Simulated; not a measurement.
# Ba4Bi4Zn2, r2SCAN: a self-consistent calculation at fixed positions

Program: an electronic-structure code (development build), plane waves with its own PAW datasets. The cell is a slab in vacuum. It was generated, and needn't be a real material.

## Input

Lengths are in Å, energies in eV and positions fractional. Keys for the starting density, mixing and convergence are left out.

```yaml
crystal:
  lattice:
    - [7.009387, 0.0, 0.0]
    - [0.068486, -14.669679, 0.0]
    - [0.0, 0.0, 19.49639293]
  atoms:
    - { symbol: Ba, position: [0.356089, 0.971353, 0.53105398] }
    - { symbol: Ba, position: [0.92035, 0.747965, 0.54755257] }
    - { symbol: Ba, position: [0.431846, 0.46054, 0.55844239] }
    - { symbol: Ba, position: [0.877981, 0.244676, 0.52542137] }
    - { symbol: Bi, position: [0.405718, 0.702884, 0.53894826] }
    - { symbol: Bi, position: [0.906866, 0.985045, 0.56402192] }
    - { symbol: Bi, position: [0.344081, 0.221936, 0.56091944] }
    - { symbol: Bi, position: [0.902696, 0.520771, 0.52699761] }
    - { symbol: Zn, position: [0.09648, 0.593624, 0.45720538] }
    - { symbol: Zn, position: [0.680212, 0.610257, 0.43597808] }
kpoints:
  mp_grid: { grid: [3, 2, 1], shift: [0.0, 0.0, 0.0] }
magnetization:
  spin_polarized: false
scf:
  occupations: { method: fermi_dirac, width: 0.0352 }
  lower_state_search: "off"
hamiltonian:
  pseudopotentials: { kind: paw }
  xc: r2scan
efield:
  axis: 3
  dipole_correction: true
  amplitude: 0.165
basis:
  ecutwfc: 500
```

## Result

- Free energy: -80152.9369 eV per cell, -8015.2937 eV per atom (its zero depends on the PAW datasets)
- Energy extrapolated to zero smearing: -80152.8938 eV per cell
- Valence electrons: 124
- k-points at the start of the run: 4
- Spin: not polarised

Electrons near each atom are the smooth valence density's integral over a sphere (radii in Å: Ba 1.40, Bi 1.40, Zn 1.40). The spheres may overlap, only waves up to 11 Å⁻¹ are summed, and the values aren't ionic charges.

| Atom | Electrons |
|---|---|
| Ba 1 | 7.32 |
| Ba 2 | 7.36 |
| Ba 3 | 7.32 |
| Ba 4 | 7.30 |
| Bi 5 | 12.89 |
| Bi 6 | 12.88 |
| Bi 7 | 12.88 |
| Bi 8 | 13.19 |
| Zn 9 | 11.40 |
| Zn 10 | 10.98 |

Long-wave Fourier components of the smooth valence density, as its integral over the cell times exp(-iG·r), in electrons:

| h k l | d, Å | Re | Im |
|---|---|---|---|
| 0 0 1 | 19.496 | -116 | 19.2 |
| 0 1 0 | 14.670 | -20.0 | 16.3 |
| 0 1 1 | 11.722 | 24.5 | -7.58 |
| 0 1 -1 | 11.722 | 14.1 | -23.6 |
| 0 0 2 | 9.748 | 93.7 | -33.8 |
| 0 1 2 | 8.119 | -26.5 | -0.45 |
| 0 1 -2 | 8.119 | -8.46 | 27.8 |
| 0 2 0 | 7.335 | 7.18 | -28.7 |
| 1 0 0 | 7.009 | 8.56 | -0.06 |
| 0 2 1 | 6.865 | -12.2 | 25.4 |
| 0 2 -1 | 6.865 | -1.17 | 28.6 |
| 1 0 1 | 6.596 | -4.05 | -0.13 |
| 1 0 -1 | 6.596 | -12.9 | 0.51 |
| 0 0 3 | 6.499 | -63.8 | 41.2 |

This state isn't known to be the ground state.
